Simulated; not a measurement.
# Ti2O4, r2SCAN: a self-consistent calculation at fixed positions

Program: an electronic-structure code (development build), plane waves with its own PAW datasets. The cell is strained, with displaced atoms. It was generated, and needn't be a real material.

## Input

Lengths are in Å, energies in eV and positions fractional. Keys for the starting density, mixing and convergence are left out.

```yaml
crystal:
  lattice:
    - [-1.7473452, 1.90112906, 4.80378996]
    - [1.82923872, -1.75288758, 4.77741822]
    - [1.75436067, 1.75990305, -4.74486748]
  atoms:
    - { symbol: Ti, position: [0.01010945, 0.99170473, 0.9955382], spin: 1.0 }
    - { symbol: Ti, position: [0.75102214, 0.24406735, 0.5042147], spin: 1.0 }
    - { symbol: O, position: [0.17467157, 0.18930314, 0.00577056] }
    - { symbol: O, position: [0.93361086, 0.42498985, 0.51591792] }
    - { symbol: O, position: [0.57704409, 0.05835505, 0.500174] }
    - { symbol: O, position: [0.80855747, 0.84492386, 0.99417088] }
kpoints:
  mp_grid: { grid: [5, 5, 7], shift: [0.5, 0.5, 0.5] }
magnetization:
  spin_polarized: true
scf:
  occupations: { method: cold, width: 0.0112 }
hamiltonian:
  pseudopotentials: { kind: paw }
  xc: r2scan
basis:
  ecutwfc: 500
```

## Result

- Free energy: -7286.9659 eV per cell, -1214.4943 eV per atom (its zero depends on the PAW datasets)
- Energy extrapolated to zero smearing: -7286.9659 eV per cell
- Valence electrons: 48
- k-points at the start of the run: 88
- Spin: collinear, with every site's spin moment under 0.01 μB

Electrons near each atom are the smooth valence density's integral over a sphere (radii in Å: Ti 1.40, O 0.95). The spheres may overlap, only waves up to 11 Å⁻¹ are summed, and the values aren't ionic charges.

| Atom | Electrons |
|---|---|
| Ti 1 | 13.48 |
| Ti 2 | 13.34 |
| O 3 | 6.00 |
| O 4 | 6.00 |
| O 5 | 5.99 |
| O 6 | 6.01 |

Long-wave Fourier components of the smooth valence density, as its integral over the cell times exp(-iG·r), in electrons:

| h k l | d, Å | Re | Im |
|---|---|---|---|
| 1 1 -1 | 4.788 | 0.25 | -0.07 |
| 1 0 0 | 3.455 | 12.1 | 11.9 |
| 0 1 -1 | 3.383 | 11.7 | 11.8 |
| 0 1 0 | 3.375 | 12.8 | -11.8 |
| 1 0 -1 | 3.337 | 12.2 | -12.9 |
| 0 0 1 | 2.565 | 0.02 | 0.77 |
| 1 -1 0 | 2.556 | -0.13 | 1.56 |
| 2 1 -1 | 2.444 | -1.65 | 1.06 |
| 1 2 -1 | 2.405 | -1.32 | -0.28 |
| 2 2 -2 | 2.394 | 7.28 | 0.19 |
| 1 2 -2 | 2.369 | -2.20 | 2.70 |
| 2 1 -2 | 2.363 | -1.53 | -2.45 |
| 1 1 0 | 2.294 | 2.12 | 0.27 |
| 2 0 -1 | 2.264 | 2.35 | -1.21 |

This state isn't known to be the ground state.
